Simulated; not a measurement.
# ScRu, a composed functional: a self-consistent calculation at fixed positions

Program: an electronic-structure code (development build), plane waves with its own PAW datasets. The cell matches entry 1523180 of the Crystallography Open Database, at 0.998 times its volume per atom.

## Input

Lengths are in Å, energies in eV and positions fractional. Keys for the starting density, mixing and convergence are left out.

```yaml
crystal:
  lattice:
    - [3.201311, 0.0, 0.0]
    - [0.0, 3.201311, 0.0]
    - [0.0, 0.0, 3.201311]
  atoms:
    - { symbol: Sc, position: [0.5, 0.5, 0.5] }
    - { symbol: Ru, position: [0.0, 0.0, 0.0] }
kpoints:
  mp_grid: { grid: [4, 4, 4], shift: [0, 0, 0] }
magnetization:
  spin_polarized: false
scf:
  occupations: { method: fermi_dirac }
hamiltonian:
  pseudopotentials: { kind: paw }
  xc: { exchange: pbesol, correlation: pbesol, exx: { coeff: 0.125 } }
basis:
  ecutwfc: 420
```

## Result

The hybrid ran on the mesh above. Its free energy and density were then corrected to a 6×6×6 mesh, by adding the change that a PBEsol run showed between the two meshes.

- Free energy: -7942.1464 eV per cell, -3971.0732 eV per atom (its zero depends on the PAW datasets)
- Valence electrons: 27
- k-points at the start of the run: 10
- Spin: not polarised

Electrons near each atom are the smooth valence density's integral over a sphere (radii in Å: Sc 1.40, Ru 1.40). The spheres may overlap, only waves up to 11 Å⁻¹ are summed, and the values aren't ionic charges.

| Atom | Electrons |
|---|---|
| Sc 1 | 9.82 |
| Ru 2 | 15.21 |

Long-wave Fourier components of the smooth valence density, as its integral over the cell times exp(-iG·r), in electrons:

| h k l | d, Å | Re | Im |
|---|---|---|---|
| 0 0 1 | 3.201 | 3.60 | 0.00 |
| 0 1 0 | 3.201 | 3.60 | 0.00 |
| 1 0 0 | 3.201 | 3.60 | 0.00 |
| 0 1 1 | 2.264 | 11.7 | 0.00 |
| 0 1 -1 | 2.264 | 11.7 | 0.00 |
| 1 0 1 | 2.264 | 11.7 | 0.00 |
| 1 0 -1 | 2.264 | 11.7 | 0.00 |
| 1 1 0 | 2.264 | 11.7 | 0.00 |
| 1 -1 0 | 2.264 | 11.7 | 0.00 |
| 1 1 1 | 1.848 | 1.37 | 0.00 |
| 1 1 -1 | 1.848 | 1.37 | 0.00 |
| 1 -1 1 | 1.848 | 1.37 | 0.00 |
| 1 -1 -1 | 1.848 | 1.37 | 0.00 |
| 0 0 2 | 1.601 | 6.36 | 0.00 |

This state isn't known to be the ground state.
